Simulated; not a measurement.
# NiF6Ti, PBE +U: a self-consistent calculation at fixed positions

Program: an electronic-structure code (development build), plane waves with its own PAW datasets. The cell is a known structure type with other elements put in, at an estimated volume. It was generated, and needn't be a real material.

## Input

Lengths are in Å, energies in eV and positions fractional. Keys for the starting density, mixing and convergence are left out.

```yaml
crystal:
  lattice:
    - [0.0, 3.968909, 3.968909]
    - [3.968909, 0.0, 3.968909]
    - [3.968909, 3.968909, 0.0]
  atoms:
    - { symbol: Ni, position: [0.5, 0.5, 0.5], spin: 2.0 }
    - { symbol: F, position: [0.24318, 0.24318, 0.75682] }
    - { symbol: F, position: [0.75682, 0.75682, 0.24318] }
    - { symbol: F, position: [0.75682, 0.24318, 0.24318] }
    - { symbol: F, position: [0.24318, 0.75682, 0.75682] }
    - { symbol: F, position: [0.24318, 0.75682, 0.24318] }
    - { symbol: F, position: [0.75682, 0.24318, 0.75682] }
    - { symbol: Ti, position: [0.0, 0.0, 0.0], spin: 1.0 }
kpoints:
  mp_grid: { grid: [4, 4, 4], shift: [0.0, 0.0, 0.0] }
magnetization:
  spin_polarized: true
scf:
  occupations: { method: gaussian, width: 0.0139 }
hamiltonian:
  pseudopotentials: { kind: paw }
  xc: pbe
  hubbard:
    sites:
      - { species: Ni, l: d, u_eff: 3.77 }
      - { species: Ti, l: d, u_eff: 6.49 }
    projectors: all-electron-ortho-atomic
basis:
  ecutwfc: 420
```

## Result

- Free energy: -13189.6131 eV per cell, -1648.7016 eV per atom (its zero depends on the PAW datasets)
- Energy extrapolated to zero smearing: -13189.6131 eV per cell
- Valence electrons: 72
- k-points at the start of the run: 8
- Spin: collinear
- Total spin moment of the cell: about 2.0 μB

Electrons near each atom are the smooth valence density's integral over a sphere (radii in Å: Ni 1.38, F 0.96, Ti 1.40). The spheres may overlap, only waves up to 11 Å⁻¹ are summed, and the values aren't ionic charges. The spin moments are the program's own, from other spheres that don't overlap.

| Atom | Electrons | Spin moment, μB |
|---|---|---|
| Ni 1 | 17.24 | 1.76 |
| F 2 | 6.73 | 0.02 |
| F 3 | 6.73 | 0.02 |
| F 4 | 6.73 | 0.02 |
| F 5 | 6.73 | 0.02 |
| F 6 | 6.73 | 0.02 |
| F 7 | 6.73 | 0.02 |
| Ti 8 | 11.54 | 0.04 |

Long-wave Fourier components of the smooth valence density, as the integral over the cell of the density times exp(-iG·r), in electrons:

| h k l | d, Å | Re | Im |
|---|---|---|---|
| 0 1 0 | 4.583 | -4.86 | 0.00 |
| 1 0 0 | 4.583 | -4.86 | 0.00 |
| 1 1 1 | 4.583 | -4.86 | 0.00 |
| 0 0 1 | 4.583 | -4.86 | 0.00 |
| 0 1 1 | 3.969 | 35.3 | 0.00 |
| 1 0 1 | 3.969 | 35.3 | 0.00 |
| 1 1 0 | 3.969 | 35.3 | 0.00 |
| 1 2 1 | 2.806 | 9.00 | 0.00 |
| 2 1 1 | 2.806 | 9.00 | 0.00 |
| 0 1 -1 | 2.806 | 9.00 | 0.00 |
| 1 0 -1 | 2.806 | 9.00 | 0.00 |
| 1 1 2 | 2.806 | 9.00 | 0.00 |
| 1 -1 0 | 2.806 | 9.00 | 0.00 |
| 0 1 2 | 2.393 | -6.55 | 0.00 |

This state isn't known to be the ground state.
